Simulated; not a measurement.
# N2Co2Ca6, PBEsol +U: a self-consistent calculation at fixed positions

Program: an electronic-structure code (development build), plane waves with its own PAW datasets. The cell is a known structure type with other elements put in, at an estimated volume. It was generated, and needn't be a real material.

## Input

Lengths are in Å, energies in eV and positions fractional. Keys for the starting density, mixing and convergence are left out.

```yaml
crystal:
  lattice:
    - [4.75027374, 4.75027374, 0.0]
    - [4.75027374, -4.75027374, 0.0]
    - [0.0, 0.0, 4.75027374]
  atoms:
    - { symbol: "N", position: [0.0, 0.0, 0.0] }
    - { symbol: "N", position: [0.5, 0.5, 0.0] }
    - { symbol: Co, position: [0.0, 0.5, 0.5] }
    - { symbol: Co, position: [0.5, 0.0, 0.5] }
    - { symbol: Ca, position: [0.25, 0.75, 0.5] }
    - { symbol: Ca, position: [0.75, 0.25, 0.5] }
    - { symbol: Ca, position: [0.25, 0.25, 0.5] }
    - { symbol: Ca, position: [0.75, 0.75, 0.5] }
    - { symbol: Ca, position: [0.0, 0.5, 0.0] }
    - { symbol: Ca, position: [0.5, 0.0, 0.0] }
kpoints:
  mp_grid: { grid: [3, 3, 4], shift: [0.0, 0.0, 0.5] }
magnetization:
  spin_polarized: false
scf:
  occupations: { method: fermi_dirac }
hamiltonian:
  pseudopotentials: { kind: paw }
  xc: pbesol
  hubbard:
    projectors: all-electron-ortho-atomic
    sites:
      - { species: Co, l: d, u_eff: 6.43 }
      - { species: "N", l: p, u_eff: 0.0 }
    v: [{ species: [Co, "N"], l: [d, p], v: 1.03, r_cut: 4.937 }]
basis:
  ecutwfc: 420
```

## Result

- Free energy: -21689.7457 eV per cell, -2168.9746 eV per atom (its zero depends on the PAW datasets)
- Energy extrapolated to zero smearing: -21689.7220 eV per cell
- Valence electrons: 104
- k-points at the start of the run: 6
- Spin: not polarised

Electrons near each atom are the smooth valence density's integral over a sphere (radii in Å: N 1.02, Co 1.39, Ca 1.40). The spheres may overlap, only waves up to 11 Å⁻¹ are summed, and the values aren't ionic charges.

| Atom | Electrons |
|---|---|
| N 1 | 4.29 |
| N 2 | 4.29 |
| Co 3 | 17.41 |
| Co 4 | 17.41 |
| Ca 5 | 8.74 |
| Ca 6 | 8.74 |
| Ca 7 | 8.74 |
| Ca 8 | 8.74 |
| Ca 9 | 8.74 |
| Ca 10 | 8.74 |

Long-wave Fourier components of the smooth valence density, as its integral over the cell times exp(-iG·r), in electrons:

| h k l | d, Å | Re | Im |
|---|---|---|---|
| 0 0 1 | 4.750 | -36.6 | 0.00 |
| 1 1 0 | 4.750 | -36.6 | 0.00 |
| 1 -1 0 | 4.750 | -36.6 | 0.00 |
| 2 0 0 | 3.359 | 22.6 | 0.00 |
| 0 2 0 | 3.359 | 22.6 | 0.00 |
| 1 1 1 | 3.359 | 22.6 | 0.00 |
| 1 1 -1 | 3.359 | 22.6 | 0.00 |
| 1 -1 1 | 3.359 | 22.6 | 0.00 |
| 1 -1 -1 | 3.359 | 22.6 | 0.00 |
| 2 0 1 | 2.743 | 12.9 | 0.00 |
| 2 0 -1 | 2.743 | 12.9 | 0.00 |
| 0 2 1 | 2.743 | 12.9 | 0.00 |
| 0 2 -1 | 2.743 | 12.9 | 0.00 |
| 0 0 2 | 2.375 | 54.1 | 0.00 |

This state isn't known to be the ground state.
